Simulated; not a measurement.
# Cu2Ga2S4, a composed functional: a self-consistent calculation at fixed positions

Program: an electronic-structure code (development build), plane waves with its own PAW datasets. The cell is a slab in vacuum. It was generated, and needn't be a real material.

## Input

Lengths are in Å, energies in eV and positions fractional. Keys for the starting density, mixing and convergence are left out.

```yaml
crystal:
  lattice:
    - [5.513488, 0.0, 0.0]
    - [-0.121904, 5.557919, 0.0]
    - [0.0, 0.0, 20.96634501]
  atoms:
    - { symbol: Cu, position: [0.818196, 0.186721, 0.47160271] }
    - { symbol: Cu, position: [0.835794, 0.675074, 0.59278048] }
    - { symbol: Ga, position: [0.317935, 0.676644, 0.4682016] }
    - { symbol: Ga, position: [0.334129, 0.184443, 0.59458838] }
    - { symbol: S, position: [0.069723, 0.458273, 0.4079767] }
    - { symbol: S, position: [0.558134, 0.438405, 0.5303074] }
    - { symbol: S, position: [0.567414, 0.918654, 0.40541163] }
    - { symbol: S, position: [0.107287, 0.92348, 0.5326673] }
kpoints:
  mp_grid: { grid: [3, 3, 1], shift: [0.0, 0.0, 0.0] }
magnetization:
  spin_polarized: false
scf:
  occupations: { method: fermi_dirac }
  lower_state_search: "off"
hamiltonian:
  pseudopotentials: { kind: paw }
  xc: { exchange: { slater: 0.51, rpbe: 0.49 }, correlation: pbe }
efield:
  axis: 3
  dipole_correction: true
  amplitude: -0.158
basis:
  ecutwfc: 420
```

## Result

- Free energy: -24122.9224 eV per cell, -3015.3653 eV per atom (its zero depends on the PAW datasets)
- Energy extrapolated to zero smearing: -24122.8072 eV per cell
- Valence electrons: 88
- k-points at the start of the run: 5
- Spin: not polarised

Electrons near each atom are the smooth valence density's integral over a sphere (radii in Å: Cu 1.40, Ga 1.40, S 1.32). The spheres may overlap, only waves up to 11 Å⁻¹ are summed, and the values aren't ionic charges.

| Atom | Electrons |
|---|---|
| Cu 1 | 18.35 |
| Cu 2 | 18.18 |
| Ga 3 | 12.41 |
| Ga 4 | 11.93 |
| S 5 | 5.13 |
| S 6 | 5.37 |
| S 7 | 5.07 |
| S 8 | 5.36 |

Long-wave Fourier components of the smooth valence density, as its integral over the cell times exp(-iG·r), in electrons:

| h k l | d, Å | Re | Im |
|---|---|---|---|
| 0 0 1 | 20.966 | -79.0 | 7.42 |
| 0 0 2 | 10.483 | 55.4 | -11.2 |
| 0 0 3 | 6.989 | -26.1 | 9.02 |
| 0 1 0 | 5.558 | -2.25 | 0.68 |
| 1 0 0 | 5.512 | 4.89 | 9.10 |
| 0 1 1 | 5.372 | -1.21 | -1.50 |
| 0 1 -1 | 5.372 | 4.63 | 1.96 |
| 1 0 1 | 5.331 | -6.07 | -7.08 |
| 1 0 -1 | 5.331 | -2.86 | -9.67 |
| 0 0 4 | 5.242 | 0.92 | -0.88 |
| 0 1 2 | 4.910 | 5.09 | 0.33 |
| 0 1 -2 | 4.910 | -5.60 | -5.61 |
| 1 0 2 | 4.879 | 5.77 | 4.33 |
| 1 0 -2 | 4.879 | 0.75 | 8.40 |

This state isn't known to be the ground state.
